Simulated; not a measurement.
# K4F2S8Pd2, a composed functional: a self-consistent calculation at fixed positions

Program: an electronic-structure code (development build), plane waves with its own PAW datasets. The cell is a known structure type with other elements put in, at an estimated volume. It was generated, and needn't be a real material.

## Input

Lengths are in Å, energies in eV and positions fractional. Keys for the starting density, mixing and convergence are left out.

```yaml
crystal:
  lattice:
    - [6.3136718, 0.0, 0.0]
    - [0.0, 6.53718179, 0.0]
    - [-0.43026646, 0.0, 9.15769074]
  atoms:
    - { symbol: K, position: [0.457, 0.25, 0.8346] }
    - { symbol: K, position: [0.543, 0.75, 0.1654] }
    - { symbol: F, position: [0.2669, 0.25, 0.2804] }
    - { symbol: F, position: [0.7331, 0.75, 0.7196] }
    - { symbol: S, position: [0.307, 0.25, 0.4939] }
    - { symbol: S, position: [0.693, 0.75, 0.5061] }
    - { symbol: S, position: [0.9061, 0.0054, 0.7622] }
    - { symbol: S, position: [0.0939, 0.5054, 0.2378] }
    - { symbol: S, position: [0.0939, 0.9946, 0.2378] }
    - { symbol: S, position: [0.9061, 0.4946, 0.7622] }
    - { symbol: Pd, position: [0.0, 0.5, 0.0] }
    - { symbol: Pd, position: [0.0, 0.0, 0.0] }
    - { symbol: K, position: [0.7959, 0.25, 0.4641] }
    - { symbol: K, position: [0.2041, 0.75, 0.5359] }
    - { symbol: S, position: [0.528, 0.25, 0.1738] }
    - { symbol: S, position: [0.472, 0.75, 0.8262] }
kpoints:
  mp_grid: { grid: [3, 3, 2], shift: [0.5, 0.5, 0.5] }
magnetization:
  spin_polarized: false
scf:
  occupations: { method: fermi_dirac }
  lower_state_search: "off"
hamiltonian:
  pseudopotentials: { kind: paw }
  xc:
    exchange: { pbe: { weight: 1.0, kappa: 0.84, mu: 0.2543 } }
    correlation: pbesol
basis:
  ecutwfc: 420
```

## Result

- Free energy: -29130.1390 eV per cell, -1820.6337 eV per atom (its zero depends on the PAW datasets)
- Energy extrapolated to zero smearing: -29129.9860 eV per cell
- Valence electrons: 134
- k-points at the start of the run: 6
- Spin: not polarised

Electrons near each atom are the smooth valence density's integral over a sphere (radii in Å: K 1.40, F 0.96, S 1.32, Pd 1.40). The spheres may overlap, only waves up to 11 Å⁻¹ are summed, and the values aren't ionic charges.

| Atom | Electrons |
|---|---|
| K 1 | 7.84 |
| K 2 | 7.84 |
| F 3 | 6.68 |
| F 4 | 6.68 |
| S 5 | 5.13 |
| S 6 | 5.13 |
| S 7 | 5.25 |
| S 8 | 5.25 |
| S 9 | 5.25 |
| S 10 | 5.25 |
| Pd 11 | 17.29 |
| Pd 12 | 17.29 |
| K 13 | 7.87 |
| K 14 | 7.87 |
| S 15 | 5.12 |
| S 16 | 5.12 |

Long-wave Fourier components of the smooth valence density, as its integral over the cell times exp(-iG·r), in electrons:

| h k l | d, Å | Re | Im |
|---|---|---|---|
| 0 0 1 | 9.158 | 19.5 | 0.00 |
| 1 0 0 | 6.307 | 23.7 | 0.00 |
| 0 1 1 | 5.321 | -11.2 | 0.00 |
| 0 1 -1 | 5.321 | 11.2 | 0.00 |
| 1 0 -1 | 5.312 | 35.3 | 0.00 |
| 1 0 1 | 5.084 | 5.40 | 0.00 |
| 0 0 2 | 4.579 | 11.1 | 0.00 |
| 1 1 0 | 4.539 | -8.64 | 0.00 |
| 1 -1 0 | 4.539 | 8.64 | 0.00 |
| 1 1 -1 | 4.122 | -0.80 | 0.00 |
| 1 -1 -1 | 4.122 | 0.80 | 0.00 |
| 1 1 1 | 4.013 | -6.30 | 0.00 |
| 1 -1 1 | 4.013 | 6.30 | 0.00 |
| 1 0 -2 | 3.791 | 24.6 | 0.00 |

This state isn't known to be the ground state.
